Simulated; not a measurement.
# Hg2La2Cs2Se6, PBE: a self-consistent calculation at fixed positions

Program: an electronic-structure code (development build), plane waves with its own PAW datasets. The cell is strained, with displaced atoms. It was generated, and needn't be a real material.

## Input

Lengths are in Å, energies in eV and positions fractional. Keys for the starting density, mixing and convergence are left out.

```yaml
crystal:
  lattice:
    - [4.262457, -0.007805, -0.013594]
    - [2.145177, -7.642973, 0.031951]
    - [0.035236, 0.056197, -11.265272]
  atoms:
    - { symbol: Hg, position: [0.411741, 0.110526, 0.756461] }
    - { symbol: Hg, position: [0.538484, 0.919669, 0.253884] }
    - { symbol: La, position: [0.018067, 0.013854, 0.001431] }
    - { symbol: La, position: [0.996578, 0.981543, 0.513225] }
    - { symbol: Cs, position: [0.732366, 0.517215, 0.76493] }
    - { symbol: Cs, position: [0.261767, 0.479077, 0.2529] }
    - { symbol: Se, position: [0.365619, 0.254062, 0.929347] }
    - { symbol: Se, position: [0.61964, 0.755585, 0.442722] }
    - { symbol: Se, position: [0.627661, 0.725996, 0.046732] }
    - { symbol: Se, position: [0.361646, 0.249015, 0.549013] }
    - { symbol: Se, position: [0.016423, 0.86441, 0.743836] }
    - { symbol: Se, position: [0.954517, 0.123638, 0.253415] }
kpoints:
  mp_grid: { grid: [5, 3, 2], shift: [0.5, 0.0, 0.5] }
magnetization:
  spin_polarized: false
scf:
  occupations: { method: fermi_dirac }
  lower_state_search: "off"
hamiltonian:
  pseudopotentials: { kind: paw }
  xc: pbe
basis:
  ecutwfc: 420
```

## Result

- Free energy: -84296.7719 eV per cell, -7024.7310 eV per atom (its zero depends on the PAW datasets)
- Energy extrapolated to zero smearing: -84296.7719 eV per cell
- Valence electrons: 176
- k-points at the start of the run: 15
- Spin: not polarised

Electrons near each atom are the smooth valence density's integral over a sphere (radii in Å: Hg 1.40, La 1.40, Cs 1.40, Se 1.40). The spheres may overlap, only waves up to 11 Å⁻¹ are summed, and the values aren't ionic charges.

| Atom | Electrons |
|---|---|
| Hg 1 | 18.86 |
| Hg 2 | 18.72 |
| La 3 | 8.19 |
| La 4 | 8.29 |
| Cs 5 | 6.71 |
| Cs 6 | 6.71 |
| Se 7 | 15.41 |
| Se 8 | 15.19 |
| Se 9 | 14.99 |
| Se 10 | 15.07 |
| Se 11 | 15.10 |
| Se 12 | 15.12 |

Long-wave Fourier components of the smooth valence density, as its integral over the cell times exp(-iG·r), in electrons:

| h k l | d, Å | Re | Im |
|---|---|---|---|
| 0 0 1 | 11.265 | -0.46 | 2.11 |
| 0 1 0 | 7.639 | 52.2 | -2.10 |
| 0 1 -1 | 6.352 | -21.0 | 0.25 |
| 0 1 1 | 6.293 | 13.1 | -3.23 |
| 0 0 2 | 5.632 | -16.3 | 5.96 |
| 0 1 -2 | 4.555 | -25.0 | 3.75 |
| 0 1 2 | 4.512 | -19.5 | 3.94 |
| 1 1 0 | 4.109 | -33.6 | -1.87 |
| 1 0 0 | 4.102 | -26.6 | -4.06 |
| 1 0 1 | 3.865 | 19.3 | 2.79 |
| 1 1 1 | 3.865 | -22.6 | -6.69 |
| 1 1 -1 | 3.856 | 24.7 | -0.59 |
| 1 0 -1 | 3.843 | -20.4 | -1.69 |
| 0 2 0 | 3.819 | -20.8 | -3.91 |

This state isn't known to be the ground state.
